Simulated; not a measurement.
# ZnS2, PBE: a self-consistent calculation at fixed positions

Program: an electronic-structure code (development build), plane waves with its own PAW datasets. The cell is a known structure type with other elements put in, at an estimated volume. It was generated, and needn't be a real material.

## Input

Lengths are in Å, energies in eV and positions fractional. Keys for the starting density, mixing and convergence are left out.

```yaml
crystal:
  lattice:
    - [3.469007, 0.0, 0.0]
    - [-1.734503, 3.00425, 0.0]
    - [-1.734503, 1.001417, 5.849701]
  atoms:
    - { symbol: Zn, position: [0.0, 0.0, 0.0] }
    - { symbol: S, position: [0.25, 0.75, 0.75] }
    - { symbol: S, position: [0.75, 0.25, 0.25] }
kpoints:
  mp_grid: { grid: [6, 6, 3], shift: [0.0, 0.0, 0.0] }
magnetization:
  spin_polarized: false
scf:
  occupations: { method: fermi_dirac }
  lower_state_search: "off"
hamiltonian:
  pseudopotentials: { kind: paw }
  xc: pbe
basis:
  ecutwfc: 420
```

## Result

- Free energy: -5122.6386 eV per cell, -1707.5462 eV per atom (its zero depends on the PAW datasets)
- Energy extrapolated to zero smearing: -5122.5898 eV per cell
- Valence electrons: 24
- k-points at the start of the run: 34
- Spin: not polarised

Electrons near each atom are the smooth valence density's integral over a sphere (radii in Å: Zn 1.40, S 1.32). The spheres may overlap, only waves up to 11 Å⁻¹ are summed, and the values aren't ionic charges.

| Atom | Electrons |
|---|---|
| Zn 1 | 11.34 |
| S 2 | 5.08 |
| S 3 | 5.08 |

Long-wave Fourier components of the smooth valence density, as the integral over the cell of the density times exp(-iG·r), in electrons:

| h k l | d, Å | Re | Im |
|---|---|---|---|
| 0 0 1 | 5.850 | 10.6 | 0.00 |
| 0 1 0 | 2.961 | 8.30 | 0.00 |
| 1 0 0 | 2.961 | 8.30 | 0.00 |
| 1 -1 -1 | 2.961 | 8.30 | 0.00 |
| 0 0 2 | 2.925 | 3.41 | 0.00 |
| 1 -1 0 | 2.842 | 3.51 | 0.00 |
| 0 1 1 | 2.842 | 3.51 | 0.00 |
| 1 0 -1 | 2.842 | 3.51 | 0.00 |
| 0 1 -1 | 2.479 | 10.8 | 0.00 |
| 1 -1 -2 | 2.479 | 10.8 | 0.00 |
| 1 0 1 | 2.479 | 10.8 | 0.00 |
| 0 1 2 | 2.282 | 6.97 | 0.00 |
| 1 0 -2 | 2.282 | 6.97 | 0.00 |
| 1 -1 1 | 2.282 | 6.97 | 0.00 |

This state isn't known to be the ground state.
